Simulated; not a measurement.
# C2Ta2Tl4, PBEsol: a self-consistent calculation at fixed positions

Program: an electronic-structure code (development build), plane waves with its own PAW datasets. The cell is a known structure type with other elements put in, then strained and with its atoms displaced. It was generated, and needn't be a real material.

## Input

Lengths are in Å, energies in eV and positions fractional. Keys for the starting density, mixing and convergence are left out.

```yaml
crystal:
  lattice:
    - [4.135668, -0.073388, 0.006687]
    - [2.15636, -4.9562, -0.005532]
    - [-0.012154, -0.013373, -7.624328]
  atoms:
    - { symbol: C, position: [0.309315, 0.455508, 0.729791] }
    - { symbol: C, position: [0.70426, 0.464004, 0.182364] }
    - { symbol: Ta, position: [0.635669, 0.801681, 0.758998] }
    - { symbol: Ta, position: [0.438076, 0.16699, 0.218549] }
    - { symbol: Tl, position: [0.098283, 0.717959, 0.417517] }
    - { symbol: Tl, position: [0.827753, 0.294303, 0.935041] }
    - { symbol: Tl, position: [0.909744, 0.267401, 0.557087] }
    - { symbol: Tl, position: [0.129941, 0.755934, 0.054963] }
kpoints:
  mp_grid: { grid: [5, 4, 3], shift: [0.5, 0.0, 0.0] }
magnetization:
  spin_polarized: false
scf:
  occupations: { method: fermi_dirac }
  lower_state_search: "off"
hamiltonian:
  pseudopotentials: { kind: paw }
  xc: pbesol
basis:
  ecutwfc: 420
```

## Result

- Free energy: -65275.3350 eV per cell, -8159.4169 eV per atom (its zero depends on the PAW datasets)
- Energy extrapolated to zero smearing: -65275.2398 eV per cell
- Valence electrons: 86
- k-points at the start of the run: 31
- Spin: not polarised

Electrons near each atom are the smooth valence density's integral over a sphere (radii in Å: C 1.06, Ta 1.40, Tl 1.40). The spheres may overlap, only waves up to 11 Å⁻¹ are summed, and the values aren't ionic charges.

| Atom | Electrons |
|---|---|
| C 1 | 3.27 |
| C 2 | 3.53 |
| Ta 3 | 10.84 |
| Ta 4 | 10.92 |
| Tl 5 | 11.39 |
| Tl 6 | 11.68 |
| Tl 7 | 11.37 |
| Tl 8 | 11.51 |

Long-wave Fourier components of the smooth valence density, as its integral over the cell times exp(-iG·r), in electrons:

| h k l | d, Å | Re | Im |
|---|---|---|---|
| 0 0 1 | 7.624 | 4.57 | -0.51 |
| 0 1 0 | 4.917 | -3.89 | -0.60 |
| 0 1 1 | 4.139 | -0.67 | -2.12 |
| 0 1 -1 | 4.125 | 2.13 | 2.28 |
| 1 1 0 | 3.860 | 7.48 | 2.12 |
| 0 0 2 | 3.812 | 2.98 | -2.52 |
| 1 0 0 | 3.763 | 9.20 | 4.19 |
| 1 1 -1 | 3.446 | -9.07 | 1.89 |
| 1 1 1 | 3.442 | 16.4 | -2.50 |
| 1 0 -1 | 3.380 | 6.78 | 1.64 |
| 1 0 1 | 3.369 | -16.9 | 2.51 |
| 0 1 2 | 3.018 | -8.17 | -1.92 |
| 0 1 -2 | 3.007 | 0.95 | 0.14 |
| 1 1 -2 | 2.715 | 20.3 | -3.88 |

This state isn't known to be the ground state.
